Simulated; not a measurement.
# Pb2H2Pt, r2SCAN: a self-consistent calculation at fixed positions

Program: an electronic-structure code (development build), plane waves with its own PAW datasets. The cell is a known structure type with other elements put in, at an estimated volume. It was generated, and needn't be a real material.

## Input

Lengths are in Å, energies in eV and positions fractional. Keys for the starting density, mixing and convergence are left out.

```yaml
crystal:
  lattice:
    - [4.307656, 0.0, 0.0]
    - [-2.153828, 3.730541, 0.0]
    - [0.0, 0.0, 4.397816]
  atoms:
    - { symbol: Pb, position: [0.3333, 0.6667, 0.5] }
    - { symbol: Pb, position: [0.6666, 0.3333, 0.5] }
    - { symbol: H, position: [0.6667, 0.3333, 0.0] }
    - { symbol: H, position: [0.3334, 0.6667, 0.0] }
    - { symbol: Pt, position: [0.0, 0.0, 0.0] }
kpoints:
  mp_grid: { grid: [5, 5, 4], shift: [0.0, 0.0, 0.0] }
magnetization:
  spin_polarized: false
scf:
  occupations: { method: fermi_dirac, width: 0.0219 }
  lower_state_search: "off"
hamiltonian:
  pseudopotentials: { kind: paw }
  xc: r2scan
basis:
  ecutwfc: 500
```

## Result

- Free energy: -36402.9225 eV per cell, -7280.5845 eV per atom (its zero depends on the PAW datasets)
- Energy extrapolated to zero smearing: -36402.9210 eV per cell
- Valence electrons: 48
- k-points at the start of the run: 27
- Spin: not polarised

Electrons near each atom are the smooth valence density's integral over a sphere (radii in Å: Pb 1.40, H 0.66, Pt 1.40). The spheres may overlap, only waves up to 11 Å⁻¹ are summed, and the values aren't ionic charges.

| Atom | Electrons |
|---|---|
| Pb 1 | 12.55 |
| Pb 2 | 12.55 |
| H 3 | 0.57 |
| H 4 | 0.57 |
| Pt 5 | 16.82 |

Long-wave Fourier components of the smooth valence density, as its integral over the cell times exp(-iG·r), in electrons:

| h k l | d, Å | Re | Im |
|---|---|---|---|
| 0 0 1 | 4.398 | -4.40 | 0.00 |
| 0 1 0 | 3.731 | 3.10 | 0.00 |
| 1 0 0 | 3.731 | 3.09 | 0.00 |
| 1 -1 0 | 3.731 | 3.09 | 0.00 |
| 0 1 1 | 2.845 | 16.8 | 0.00 |
| 0 1 -1 | 2.845 | 16.8 | 0.00 |
| 1 0 1 | 2.845 | 16.8 | 0.00 |
| 1 0 -1 | 2.845 | 16.8 | 0.00 |
| 1 -1 1 | 2.845 | 16.8 | 0.00 |
| 1 -1 -1 | 2.845 | 16.8 | 0.00 |
| 0 0 2 | 2.199 | 18.6 | 0.00 |
| 1 1 0 | 2.154 | 17.8 | 0.00 |
| 1 -2 0 | 2.154 | 17.8 | 0.00 |
| 2 -1 0 | 2.154 | 17.8 | 0.01 |

This state isn't known to be the ground state.
